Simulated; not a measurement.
# ScCd4As3, a composed functional: a self-consistent calculation at fixed positions

Program: an electronic-structure code (development build), plane waves with its own PAW datasets. The cell is a known structure type with other elements put in, at an estimated volume. It was generated, and needn't be a real material.

## Input

Lengths are in Å, energies in eV and positions fractional. Keys for the starting density, mixing and convergence are left out.

```yaml
crystal:
  lattice:
    - [4.264721, 0.0, 0.0]
    - [-2.132361, 3.69336, 0.0]
    - [-2.132361, 1.23112, 11.736113]
  atoms:
    - { symbol: Sc, position: [0.5, 0.5, 0.5] }
    - { symbol: Cd, position: [0.08647, 0.91353, 0.25941] }
    - { symbol: Cd, position: [0.91353, 0.08647, 0.74059] }
    - { symbol: Cd, position: [0.30242, 0.69758, 0.90726] }
    - { symbol: Cd, position: [0.69758, 0.30242, 0.09274] }
    - { symbol: As, position: [0.231, 0.769, 0.693] }
    - { symbol: As, position: [0.769, 0.231, 0.307] }
    - { symbol: As, position: [0.0, 0.0, 0.0] }
kpoints:
  mp_grid: { grid: [5, 5, 2], shift: [0.0, 0.0, 0.0] }
magnetization:
  spin_polarized: false
scf:
  occupations: { method: gaussian, width: 0.0142 }
  lower_state_search: "off"
hamiltonian:
  pseudopotentials: { kind: paw }
  xc: { exchange: r2scan, correlation: pbesol }
basis:
  ecutwfc: 500
```

## Result

- Free energy: -49862.3778 eV per cell, -6232.7972 eV per atom (its zero depends on the PAW datasets)
- Energy extrapolated to zero smearing: -49862.3775 eV per cell
- Valence electrons: 136
- k-points at the start of the run: 18
- Spin: not polarised

Electrons near each atom are the smooth valence density's integral over a sphere (radii in Å: Sc 1.40, Cd 1.40, As 1.40). The spheres may overlap, only waves up to 11 Å⁻¹ are summed, and the values aren't ionic charges.

| Atom | Electrons |
|---|---|
| Sc 1 | 9.15 |
| Cd 2 | 18.91 |
| Cd 3 | 18.91 |
| Cd 4 | 18.88 |
| Cd 5 | 18.88 |
| As 6 | 14.36 |
| As 7 | 14.36 |
| As 8 | 14.32 |

Long-wave Fourier components of the smooth valence density, as its integral over the cell times exp(-iG·r), in electrons:

| h k l | d, Å | Re | Im |
|---|---|---|---|
| 0 0 1 | 11.736 | 24.0 | 0.00 |
| 0 0 2 | 5.868 | -18.9 | 0.00 |
| 0 0 3 | 3.912 | 24.9 | 0.00 |
| 0 1 0 | 3.673 | 23.0 | 0.00 |
| 1 0 0 | 3.673 | 23.0 | 0.00 |
| 1 -1 -1 | 3.673 | 23.0 | 0.00 |
| 0 1 1 | 3.615 | -13.3 | 0.00 |
| 1 0 -1 | 3.615 | -13.3 | 0.00 |
| 1 -1 0 | 3.615 | -13.3 | 0.00 |
| 0 1 -1 | 3.406 | 28.0 | 0.00 |
| 1 0 1 | 3.406 | 28.0 | 0.00 |
| 1 -1 -2 | 3.406 | 28.1 | 0.00 |
| 0 1 2 | 3.271 | -38.1 | 0.00 |
| 1 0 -2 | 3.271 | -38.1 | 0.00 |

This state isn't known to be the ground state.
